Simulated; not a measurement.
# Cu2Al2Br8, PBE: a self-consistent calculation at fixed positions

Program: an electronic-structure code (development build), plane waves with its own PAW datasets. The cell matches entry 4322712 of the Crystallography Open Database, at 0.979 times its volume per atom.

## Input

Lengths are in Å, energies in eV and positions fractional. Keys for the starting density, mixing and convergence are left out.

```yaml
crystal:
  lattice:
    - [5.690986, 0.0, 0.0]
    - [0.0, 5.690986, 0.0]
    - [0.0, 0.0, 10.528538]
  atoms:
    - { symbol: Cu, position: [0.5, 0.5, 0.5] }
    - { symbol: Cu, position: [0.5, 0.5, 0.0] }
    - { symbol: Al, position: [0.5, 0.0, 0.25] }
    - { symbol: Al, position: [0.0, 0.5, 0.75] }
    - { symbol: Br, position: [0.74091, 0.22883, 0.37257] }
    - { symbol: Br, position: [0.22883, 0.25909, 0.62743] }
    - { symbol: Br, position: [0.25909, 0.77117, 0.37257] }
    - { symbol: Br, position: [0.77117, 0.74091, 0.62743] }
    - { symbol: Br, position: [0.74091, 0.77117, 0.12743] }
    - { symbol: Br, position: [0.22883, 0.74091, 0.87257] }
    - { symbol: Br, position: [0.25909, 0.22883, 0.12743] }
    - { symbol: Br, position: [0.77117, 0.25909, 0.87257] }
kpoints:
  mp_grid: { grid: [3, 3, 2], shift: [0.5, 0.5, 0.5] }
magnetization:
  spin_polarized: false
scf:
  occupations: { method: fermi_dirac }
  lower_state_search: "off"
hamiltonian:
  pseudopotentials: { kind: paw }
  xc: pbe
basis:
  ecutwfc: 420
```

## Result

- Free energy: -36600.8502 eV per cell, -3050.0708 eV per atom (its zero depends on the PAW datasets)
- Energy extrapolated to zero smearing: -36600.8502 eV per cell
- Valence electrons: 100
- k-points at the start of the run: 3
- Spin: not polarised

Electrons near each atom are the smooth valence density's integral over a sphere (radii in Å: Cu 1.40, Al 1.40, Br 1.40). The spheres may overlap, only waves up to 11 Å⁻¹ are summed, and the values aren't ionic charges.

| Atom | Electrons |
|---|---|
| Cu 1 | 18.43 |
| Cu 2 | 18.43 |
| Al 3 | 2.55 |
| Al 4 | 2.55 |
| Br 5 | 6.18 |
| Br 6 | 6.18 |
| Br 7 | 6.18 |
| Br 8 | 6.18 |
| Br 9 | 6.18 |
| Br 10 | 6.18 |
| Br 11 | 6.18 |
| Br 12 | 6.18 |

Long-wave Fourier components of the smooth valence density, as its integral over the cell times exp(-iG·r), in electrons:

| h k l | d, Å | Re | Im |
|---|---|---|---|
| 0 1 0 | 5.691 | -33.2 | 0.00 |
| 1 0 0 | 5.691 | -33.2 | 0.00 |
| 0 0 2 | 5.264 | 29.8 | 0.00 |
| 0 1 1 | 5.006 | 0.00 | -5.78 |
| 0 1 -1 | 5.006 | 0.00 | 5.78 |
| 1 0 1 | 5.006 | 0.00 | 5.78 |
| 1 0 -1 | 5.006 | 0.00 | -5.78 |
| 1 1 0 | 4.024 | 30.1 | 0.00 |
| 1 -1 0 | 4.024 | 30.1 | 0.00 |
| 0 1 2 | 3.865 | -31.9 | 0.00 |
| 0 1 -2 | 3.865 | -31.9 | 0.00 |
| 1 0 2 | 3.865 | -31.9 | 0.00 |
| 1 0 -2 | 3.865 | -31.9 | 0.00 |
| 1 1 2 | 3.197 | 31.1 | 25.2 |

This state isn't known to be the ground state.
